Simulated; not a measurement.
# LuCs2F6Ga, PBE: a self-consistent calculation at fixed positions

Program: an electronic-structure code (development build), plane waves with its own PAW datasets. The cell is a known structure type with other elements put in, then strained and with its atoms displaced. It was generated, and needn't be a real material.

## Input

Lengths are in Å, energies in eV and positions fractional. Keys for the starting density, mixing and convergence are left out.

```yaml
crystal:
  lattice:
    - [3.291768, 5.747172, 0.004175]
    - [-3.123042, 5.649759, 0.123733]
    - [-0.097308, 0.060104, 5.207129]
  atoms:
    - { symbol: Lu, position: [0.023545, 0.987581, 0.499889] }
    - { symbol: Cs, position: [0.343712, 0.327522, 0.264171] }
    - { symbol: Cs, position: [0.658395, 0.670482, 0.745626] }
    - { symbol: F, position: [0.14129, 0.141463, 0.769463] }
    - { symbol: F, position: [0.726608, 0.137515, 0.746168] }
    - { symbol: F, position: [0.145915, 0.723001, 0.762956] }
    - { symbol: F, position: [0.257843, 0.87611, 0.246773] }
    - { symbol: F, position: [0.869091, 0.850708, 0.2506] }
    - { symbol: F, position: [0.872551, 0.274973, 0.250703] }
    - { symbol: Ga, position: [0.993968, 0.990825, 0.000326] }
kpoints:
  mp_grid: { grid: [3, 3, 4], shift: [0.0, 0.5, 0.0] }
magnetization:
  spin_polarized: false
scf:
  occupations: { method: fermi_dirac }
  lower_state_search: "off"
hamiltonian:
  pseudopotentials: { kind: paw }
  xc: pbe
basis:
  ecutwfc: 420
```

## Result

- Free energy: -34714.0126 eV per cell, -3471.4013 eV per atom (its zero depends on the PAW datasets)
- Energy extrapolated to zero smearing: -34714.0106 eV per cell
- Valence electrons: 98
- k-points at the start of the run: 19
- Spin: not polarised

Electrons near each atom are the smooth valence density's integral over a sphere (radii in Å: Lu 1.40, Cs 1.40, F 0.96, Ga 1.40). The spheres may overlap, only waves up to 11 Å⁻¹ are summed, and the values aren't ionic charges.

| Atom | Electrons |
|---|---|
| Lu 1 | 23.95 |
| Cs 2 | 6.69 |
| Cs 3 | 6.69 |
| F 4 | 6.75 |
| F 5 | 6.76 |
| F 6 | 6.81 |
| F 7 | 6.84 |
| F 8 | 6.76 |
| F 9 | 6.78 |
| Ga 10 | 12.98 |

Long-wave Fourier components of the smooth valence density, as its integral over the cell times exp(-iG·r), in electrons:

| h k l | d, Å | Re | Im |
|---|---|---|---|
| 1 1 0 | 5.695 | 41.8 | -0.78 |
| 1 0 0 | 5.660 | 42.1 | -3.51 |
| 0 1 0 | 5.514 | 42.0 | 2.03 |
| 0 0 1 | 5.203 | -9.63 | -0.05 |
| 1 1 1 | 3.888 | -7.52 | 1.82 |
| 1 0 -1 | 3.873 | -6.83 | 3.71 |
| 0 1 1 | 3.870 | -9.91 | -0.87 |
| 1 1 -1 | 3.797 | -9.94 | 1.22 |
| 1 0 1 | 3.790 | -8.95 | 0.70 |
| 0 1 -1 | 3.704 | -7.46 | -0.29 |
| 2 1 0 | 3.312 | 26.5 | -4.06 |
| 1 2 0 | 3.224 | 25.5 | 1.46 |
| 1 -1 0 | 3.205 | 26.2 | -5.10 |
| 2 2 0 | 2.848 | 9.25 | -0.31 |

This state isn't known to be the ground state.
